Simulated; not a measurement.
# Fe4Cr4P4, a composed functional: a self-consistent calculation at fixed positions

Program: an electronic-structure code (development build), plane waves with its own PAW datasets. The cell is a crystal's, with a point defect. It was generated, and needn't be a real material.

## Input

Lengths are in Å, energies in eV and positions fractional. Keys for the starting density, mixing and convergence are left out.

```yaml
crystal:
  lattice:
    - [5.619321, 0.176701, 0.041308]
    - [0.108117, 3.691504, 0.015546]
    - [0.04715, 0.029001, 6.381093]
  atoms:
    - { symbol: Fe, position: [0.142572, 0.242699, 0.554052] }
    - { symbol: Fe, position: [0.334811, 0.766022, 0.068647] }
    - { symbol: Fe, position: [0.662337, 0.242624, 0.935368] }
    - { symbol: Fe, position: [0.851958, 0.746254, 0.425834] }
    - { symbol: Cr, position: [0.023336, 0.243601, 0.169615] }
    - { symbol: P, position: [0.462748, 0.738701, 0.673935] }
    - { symbol: Cr, position: [0.528457, 0.226533, 0.332162] }
    - { symbol: Cr, position: [0.982151, 0.772251, 0.835722] }
    - { symbol: P, position: [0.75186, 0.271294, 0.646192] }
    - { symbol: P, position: [0.734836, 0.765087, 0.120503] }
    - { symbol: Cr, position: [0.264608, 0.237727, 0.891569] }
    - { symbol: P, position: [0.243505, 0.742631, 0.374004] }
kpoints:
  mp_grid: { grid: [3, 5, 3], shift: [0.5, 0.5, 0.5] }
magnetization:
  spin_polarized: false
scf:
  occupations: { method: fermi_dirac }
  lower_state_search: "off"
hamiltonian:
  pseudopotentials: { kind: paw }
  xc: { exchange: r2scan, correlation: pbesol }
total_charge: 1
basis:
  ecutwfc: 500
```

## Result

- Free energy: -34565.8776 eV per cell, -2880.4898 eV per atom (its zero depends on the PAW datasets)
- Energy extrapolated to zero smearing: -34565.7015 eV per cell
- Valence electrons: 139
- k-points at the start of the run: 23
- Spin: not polarised

Electrons near each atom are the smooth valence density's integral over a sphere (radii in Å: Fe 1.40, Cr 1.40, P 1.39). The spheres may overlap, only waves up to 11 Å⁻¹ are summed, and the values aren't ionic charges.

| Atom | Electrons |
|---|---|
| Fe 1 | 16.51 |
| Fe 2 | 16.89 |
| Fe 3 | 16.96 |
| Fe 4 | 16.58 |
| Cr 5 | 13.83 |
| P 6 | 4.85 |
| Cr 7 | 13.66 |
| Cr 8 | 13.78 |
| P 9 | 5.82 |
| P 10 | 5.72 |
| Cr 11 | 14.45 |
| P 12 | 5.77 |

Long-wave Fourier components of the smooth valence density, as its integral over the cell times exp(-iG·r), in electrons:

| h k l | d, Å | Re | Im |
|---|---|---|---|
| 0 0 1 | 6.380 | 12.0 | -4.22 |
| 1 0 0 | 5.611 | 10.3 | -7.44 |
| 1 0 1 | 4.244 | -7.47 | -1.14 |
| 1 0 -1 | 4.184 | -14.2 | -12.6 |
| 0 1 0 | 3.686 | 6.09 | -16.2 |
| 0 1 1 | 3.203 | 5.26 | -2.13 |
| 0 0 2 | 3.190 | 18.0 | 16.5 |
| 0 1 -1 | 3.181 | -0.10 | -1.49 |
| 1 1 0 | 3.170 | -6.86 | 6.67 |
| 1 -1 0 | 2.999 | 6.07 | -9.59 |
| 1 1 1 | 2.856 | 15.5 | -4.44 |
| 1 1 -1 | 2.822 | 27.7 | -0.39 |
| 2 0 0 | 2.806 | -2.37 | -2.24 |
| 1 0 2 | 2.791 | -19.0 | -9.28 |

This state isn't known to be the ground state.
